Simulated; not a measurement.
# F6BaPb, a composed functional: a self-consistent calculation at fixed positions

Program: an electronic-structure code (development build), plane waves with its own PAW datasets. The cell is strained, with displaced atoms. It was generated, and needn't be a real material.

## Input

Lengths are in Å, energies in eV and positions fractional. Keys for the starting density, mixing and convergence are left out.

```yaml
crystal:
  lattice:
    - [5.036298, -0.068214, -0.047354]
    - [-0.666665, 5.033731, 0.047677]
    - [-0.636381, -0.628564, 4.959381]
  atoms:
    - { symbol: F, position: [0.316384, 0.231475, 0.896036] }
    - { symbol: F, position: [0.848292, 0.310899, 0.237329] }
    - { symbol: F, position: [0.249615, 0.86794, 0.233537] }
    - { symbol: F, position: [0.709624, 0.733436, 0.136024] }
    - { symbol: F, position: [0.730431, 0.145422, 0.737774] }
    - { symbol: F, position: [0.147799, 0.690714, 0.708509] }
    - { symbol: Ba, position: [0.524039, 0.503522, 0.493757] }
    - { symbol: Pb, position: [0.033397, 0.001799, 0.997707] }
kpoints:
  mp_grid: { grid: [4, 4, 4], shift: [0.5, 0.0, 0.5] }
magnetization:
  spin_polarized: false
scf:
  occupations: { method: fermi_dirac }
  lower_state_search: "off"
hamiltonian:
  pseudopotentials: { kind: paw }
  xc: { exchange: b88, correlation: lda }
basis:
  ecutwfc: 420
```

## Result

- Free energy: -23001.0607 eV per cell, -2875.1326 eV per atom (its zero depends on the PAW datasets)
- Energy extrapolated to zero smearing: -23001.0607 eV per cell
- Valence electrons: 66
- k-points at the start of the run: 32
- Spin: not polarised

Electrons near each atom are the smooth valence density's integral over a sphere (radii in Å: F 0.96, Ba 1.40, Pb 1.40). The spheres may overlap, only waves up to 11 Å⁻¹ are summed, and the values aren't ionic charges.

| Atom | Electrons |
|---|---|
| F 1 | 6.81 |
| F 2 | 6.71 |
| F 3 | 6.89 |
| F 4 | 6.71 |
| F 5 | 6.70 |
| F 6 | 6.71 |
| Ba 7 | 7.37 |
| Pb 8 | 12.77 |

Long-wave Fourier components of the smooth valence density, as the integral over the cell of the density times exp(-iG·r), in electrons:

| h k l | d, Å | Re | Im |
|---|---|---|---|
| 0 1 0 | 4.988 | 7.68 | -0.28 |
| 0 0 1 | 4.958 | 12.6 | -1.22 |
| 1 0 0 | 4.927 | 6.60 | -0.69 |
| 1 -1 0 | 3.825 | 3.24 | -5.73 |
| 1 0 -1 | 3.792 | 4.32 | -1.76 |
| 0 1 -1 | 3.748 | 7.98 | -3.07 |
| 0 1 1 | 3.324 | 18.9 | -1.09 |
| 1 0 1 | 3.259 | 13.6 | -2.99 |
| 1 1 0 | 3.255 | 15.3 | -2.49 |
| 1 -1 -1 | 3.066 | 13.7 | -1.06 |
| 1 -1 1 | 2.993 | 10.6 | -4.56 |
| 1 1 -1 | 2.973 | 14.9 | -3.65 |
| 1 1 1 | 2.523 | -20.7 | -2.60 |
| 0 2 0 | 2.494 | -9.98 | -2.16 |

This state isn't known to be the ground state.
